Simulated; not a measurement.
# PtRb2Cl6, r2SCAN: a self-consistent calculation at fixed positions

Program: an electronic-structure code (development build), plane waves with its own PAW datasets. The cell is a known structure type with other elements put in, at an estimated volume. It was generated, and needn't be a real material.

## Input

Lengths are in Å, energies in eV and positions fractional. Keys for the starting density, mixing and convergence are left out.

```yaml
crystal:
  lattice:
    - [0.0, 5.048662, 5.048662]
    - [5.048662, 0.0, 5.048662]
    - [5.048662, 5.048662, 0.0]
  atoms:
    - { symbol: Pt, position: [0.0, 0.0, 0.0] }
    - { symbol: Rb, position: [0.25, 0.25, 0.25] }
    - { symbol: Rb, position: [0.75, 0.75, 0.75] }
    - { symbol: Cl, position: [0.76, 0.24, 0.24] }
    - { symbol: Cl, position: [0.24, 0.76, 0.24] }
    - { symbol: Cl, position: [0.24, 0.76, 0.76] }
    - { symbol: Cl, position: [0.76, 0.24, 0.76] }
    - { symbol: Cl, position: [0.24, 0.24, 0.76] }
    - { symbol: Cl, position: [0.76, 0.76, 0.24] }
kpoints:
  mp_grid: { grid: [3, 3, 3], shift: [0.0, 0.0, 0.0] }
magnetization:
  spin_polarized: false
scf:
  occupations: { method: gaussian, width: 0.1266 }
  lower_state_search: "off"
hamiltonian:
  pseudopotentials: { kind: paw }
  xc: r2scan
basis:
  ecutwfc: 500
```

## Result

- Free energy: -25607.0159 eV per cell, -2845.2240 eV per atom (its zero depends on the PAW datasets)
- Energy extrapolated to zero smearing: -25607.0159 eV per cell
- Valence electrons: 78
- k-points at the start of the run: 4
- Spin: not polarised

Electrons near each atom are the smooth valence density's integral over a sphere (radii in Å: Pt 1.40, Rb 1.40, Cl 1.28). The spheres may overlap, only waves up to 11 Å⁻¹ are summed, and the values aren't ionic charges.

| Atom | Electrons |
|---|---|
| Pt 1 | 16.82 |
| Rb 2 | 7.44 |
| Rb 3 | 7.44 |
| Cl 4 | 6.18 |
| Cl 5 | 6.18 |
| Cl 6 | 6.18 |
| Cl 7 | 6.18 |
| Cl 8 | 6.18 |
| Cl 9 | 6.18 |

Long-wave Fourier components of the smooth valence density, as its integral over the cell times exp(-iG·r), in electrons:

| h k l | d, Å | Re | Im |
|---|---|---|---|
| 0 0 1 | 5.830 | 17.6 | 0.00 |
| 0 1 0 | 5.830 | 17.6 | 0.00 |
| 1 0 0 | 5.830 | 17.6 | 0.00 |
| 1 1 1 | 5.830 | 17.6 | 0.00 |
| 0 1 1 | 5.049 | 12.6 | 0.00 |
| 1 0 1 | 5.049 | 12.6 | 0.00 |
| 1 1 0 | 5.049 | 12.6 | 0.00 |
| 0 1 -1 | 3.570 | 13.7 | 0.00 |
| 1 0 -1 | 3.570 | 13.7 | 0.00 |
| 1 1 2 | 3.570 | 13.7 | 0.00 |
| 1 -1 0 | 3.570 | 13.7 | 0.00 |
| 1 2 1 | 3.570 | 13.7 | 0.00 |
| 2 1 1 | 3.570 | 13.7 | 0.00 |
| 0 1 2 | 3.045 | 10.4 | 0.00 |

This state isn't known to be the ground state.
